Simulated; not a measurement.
# Y2FCO2, r2SCAN: a self-consistent calculation at fixed positions

Program: an electronic-structure code (development build), plane waves with its own PAW datasets. The cell is a crystal's, with a point defect. It was generated, and needn't be a real material.

## Input

Lengths are in Å, energies in eV and positions fractional. Keys for the starting density, mixing and convergence are left out.

```yaml
crystal:
  lattice:
    - [3.76923, 0.013338, -0.018194]
    - [-1.873064, 3.36663, 0.097076]
    - [-1.910936, 1.286233, 6.499105]
  atoms:
    - { symbol: "Y", position: [0.230982, 0.72812, 0.746413] }
    - { symbol: "Y", position: [0.724116, 0.230213, 0.268189] }
    - { symbol: F, position: [0.385744, 0.654284, 0.115845] }
    - { symbol: C, position: [0.688523, 0.387067, 0.890799] }
    - { symbol: O, position: [0.123982, 0.890107, 0.372243] }
    - { symbol: O, position: [0.881013, 0.108231, 0.641436] }
kpoints:
  mp_grid: { grid: [6, 6, 3], shift: [0.0, 0.0, 0.5] }
magnetization:
  spin_polarized: false
scf:
  occupations: { method: cold, width: 0.1036 }
  lower_state_search: "off"
hamiltonian:
  pseudopotentials: { kind: paw }
  xc: r2scan
total_charge: -1
basis:
  ecutwfc: 500
```

## Result

- Free energy: -9912.6108 eV per cell, -1652.1018 eV per atom (its zero depends on the PAW datasets)
- Energy extrapolated to zero smearing: -9912.6120 eV per cell
- Valence electrons: 46
- k-points at the start of the run: 56
- Spin: not polarised

Electrons near each atom are the smooth valence density's integral over a sphere (radii in Å: Y 1.40, F 0.96, C 1.06, O 0.95). The spheres may overlap, only waves up to 11 Å⁻¹ are summed, and the values aren't ionic charges.

| Atom | Electrons |
|---|---|
| Y 1 | 9.25 |
| Y 2 | 9.04 |
| F 3 | 6.81 |
| C 4 | 3.67 |
| O 5 | 5.78 |
| O 6 | 5.72 |

Long-wave Fourier components of the smooth valence density, as its integral over the cell times exp(-iG·r), in electrons:

| h k l | d, Å | Re | Im |
|---|---|---|---|
| 0 0 1 | 6.454 | -0.98 | -1.60 |
| 0 1 0 | 3.291 | 2.09 | 2.94 |
| 1 0 0 | 3.262 | 1.46 | -1.47 |
| 1 -1 -1 | 3.252 | 1.01 | 2.61 |
| 0 1 1 | 3.235 | -11.6 | 1.95 |
| 0 0 2 | 3.227 | -11.3 | -1.96 |
| 1 0 -1 | 3.107 | -10.3 | -5.09 |
| 1 -1 0 | 3.075 | -11.2 | 2.94 |
| 1 -1 -2 | 2.759 | -6.68 | 0.67 |
| 1 0 1 | 2.748 | -6.23 | 2.49 |
| 0 1 -1 | 2.700 | -6.61 | 2.44 |
| 0 1 2 | 2.610 | 0.18 | 2.06 |
| 1 0 -2 | 2.491 | -0.45 | -3.18 |
| 1 -1 1 | 2.462 | -2.59 | 2.64 |

This state isn't known to be the ground state.
